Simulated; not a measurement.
# B3CeYb4N6, a composed functional: a self-consistent calculation at fixed positions

Program: an electronic-structure code (development build), plane waves with its own PAW datasets. The cell is a known structure type with other elements put in, then strained and with its atoms displaced. It was generated, and needn't be a real material.

## Input

Lengths are in Å, energies in eV and positions fractional. Keys for the starting density, mixing and convergence are left out.

```yaml
crystal:
  lattice:
    - [-3.781649, 3.645391, 3.956704]
    - [3.316485, -3.607541, 3.45369]
    - [3.936198, 3.76209, -3.918854]
  atoms:
    - { symbol: B, position: [0.006359, 0.504273, 0.50522] }
    - { symbol: B, position: [0.494953, 0.997663, 0.500137] }
    - { symbol: B, position: [0.496174, 0.497103, 0.992383] }
    - { symbol: Ce, position: [0.002533, 0.002924, 0.004392] }
    - { symbol: Yb, position: [0.506191, 0.502643, 0.503934] }
    - { symbol: Yb, position: [0.499279, 0.996919, 0.008516] }
    - { symbol: Yb, position: [0.995016, 0.996301, 0.501296] }
    - { symbol: Yb, position: [0.992852, 0.494639, 0.999363] }
    - { symbol: "N", position: [0.006011, 0.308793, 0.312352] }
    - { symbol: "N", position: [0.325411, 0.998055, 0.308139] }
    - { symbol: "N", position: [0.993587, 0.686344, 0.689278] }
    - { symbol: "N", position: [0.688047, 0.008772, 0.689603] }
    - { symbol: "N", position: [0.315899, 0.31665, 0.010643] }
    - { symbol: "N", position: [0.687417, 0.685924, 0.000162] }
kpoints:
  mp_grid: { grid: [4, 4, 4], shift: [0.0, 0.5, 0.0] }
magnetization:
  spin_polarized: false
scf:
  occupations: { method: fermi_dirac }
  lower_state_search: standard
hamiltonian:
  pseudopotentials: { kind: paw }
  xc: { exchange: r2scan, correlation: pbe }
basis:
  ecutwfc: 500
```

## Result

- Free energy: -64597.5079 eV per cell, -4614.1077 eV per atom (its zero depends on the PAW datasets)
- Energy extrapolated to zero smearing: -64597.3371 eV per cell
- Valence electrons: 147
- k-points at the start of the run: 32
- Spin: not polarised

Electrons near each atom are the smooth valence density's integral over a sphere (radii in Å: B 1.15, Ce 1.40, Yb 1.40, N 1.02). The spheres may overlap, only waves up to 11 Å⁻¹ are summed, and the values aren't ionic charges.

| Atom | Electrons |
|---|---|
| B 1 | 4.04 |
| B 2 | 4.24 |
| B 3 | 4.02 |
| Ce 4 | 9.88 |
| Yb 5 | 22.12 |
| Yb 6 | 22.07 |
| Yb 7 | 22.05 |
| Yb 8 | 22.16 |
| N 9 | 5.13 |
| N 10 | 5.19 |
| N 11 | 5.15 |
| N 12 | 5.16 |
| N 13 | 5.09 |
| N 14 | 5.14 |

Long-wave Fourier components of the smooth valence density, as its integral over the cell times exp(-iG·r), in electrons:

| h k l | d, Å | Re | Im |
|---|---|---|---|
| 1 0 -1 | 5.511 | 9.32 | -1.76 |
| 0 0 1 | 5.278 | 8.72 | -0.68 |
| 1 0 0 | 5.258 | 8.09 | 2.11 |
| 0 1 -1 | 5.184 | 8.44 | 0.72 |
| 1 -1 0 | 5.055 | 8.12 | -0.09 |
| 0 1 0 | 4.852 | 8.02 | 0.21 |
| 1 -1 1 | 3.701 | -51.4 | 1.37 |
| 1 1 -1 | 3.683 | -51.6 | -3.88 |
| 1 -1 -1 | 3.602 | -51.7 | -0.91 |
| 1 1 -2 | 3.144 | -6.56 | -2.52 |
| 1 0 -2 | 3.139 | -6.36 | -0.42 |
| 2 0 -1 | 3.127 | -7.24 | 2.41 |
| 0 1 -2 | 3.105 | -6.94 | 2.06 |
| 2 -1 -1 | 3.058 | -8.17 | -1.33 |

This state isn't known to be the ground state.
